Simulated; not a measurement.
# Mo3TaO6, PBE: a self-consistent calculation at fixed positions

Program: an electronic-structure code (development build), plane waves with its own PAW datasets. The cell is a known structure type with other elements put in, at an estimated volume. It was generated, and needn't be a real material.

## Input

Lengths are in Å, energies in eV and positions fractional. Keys for the starting density, mixing and convergence are left out.

```yaml
crystal:
  lattice:
    - [0.0, 3.683506, 3.683506]
    - [3.683506, 0.0, 3.683506]
    - [3.683506, 3.683506, 0.0]
  atoms:
    - { symbol: Mo, position: [0.5, 0.5, 0.5] }
    - { symbol: Ta, position: [0.0, 0.0, 0.0] }
    - { symbol: O, position: [0.75, 0.25, 0.25] }
    - { symbol: O, position: [0.25, 0.75, 0.25] }
    - { symbol: O, position: [0.25, 0.75, 0.75] }
    - { symbol: O, position: [0.75, 0.25, 0.75] }
    - { symbol: O, position: [0.25, 0.25, 0.75] }
    - { symbol: O, position: [0.75, 0.75, 0.25] }
    - { symbol: Mo, position: [0.25, 0.25, 0.25] }
    - { symbol: Mo, position: [0.75, 0.75, 0.75] }
kpoints:
  mp_grid: { grid: [4, 4, 4], shift: [0.0, 0.0, 0.0] }
magnetization:
  spin_polarized: false
scf:
  occupations: { method: fermi_dirac }
  lower_state_search: "off"
hamiltonian:
  pseudopotentials: { kind: paw }
  xc: pbe
total_charge: 1
basis:
  ecutwfc: 420
```

## Result

- Free energy: -28212.5201 eV per cell, -2821.2520 eV per atom (its zero depends on the PAW datasets)
- Energy extrapolated to zero smearing: -28212.3837 eV per cell
- Valence electrons: 90
- k-points at the start of the run: 8
- Spin: not polarised

Electrons near each atom are the smooth valence density's integral over a sphere (radii in Å: Mo 1.40, Ta 1.40, O 0.95). The spheres may overlap, only waves up to 11 Å⁻¹ are summed, and the values aren't ionic charges.

| Atom | Electrons |
|---|---|
| Mo 1 | 14.84 |
| Ta 2 | 13.54 |
| O 3 | 5.91 |
| O 4 | 5.91 |
| O 5 | 5.91 |
| O 6 | 5.91 |
| O 7 | 5.91 |
| O 8 | 5.91 |
| Mo 9 | 12.16 |
| Mo 10 | 12.16 |

Long-wave Fourier components of the smooth valence density, as its integral over the cell times exp(-iG·r), in electrons:

| h k l | d, Å | Re | Im |
|---|---|---|---|
| 0 1 0 | 4.253 | -1.12 | 0.00 |
| 1 0 0 | 4.253 | -1.12 | 0.00 |
| 0 0 1 | 4.253 | -1.12 | 0.00 |
| 1 1 1 | 4.253 | -1.12 | 0.00 |
| 0 1 1 | 3.683 | 8.57 | 0.00 |
| 1 0 1 | 3.683 | 8.57 | 0.00 |
| 1 1 0 | 3.683 | 8.57 | 0.00 |
| 0 1 -1 | 2.605 | 17.1 | 0.00 |
| 1 0 -1 | 2.605 | 17.1 | 0.00 |
| 1 -1 0 | 2.605 | 17.1 | 0.00 |
| 1 1 2 | 2.605 | 17.1 | 0.00 |
| 1 2 1 | 2.605 | 17.1 | 0.00 |
| 2 1 1 | 2.605 | 17.1 | 0.00 |
| 0 1 2 | 2.221 | -0.94 | 0.00 |

This state isn't known to be the ground state.
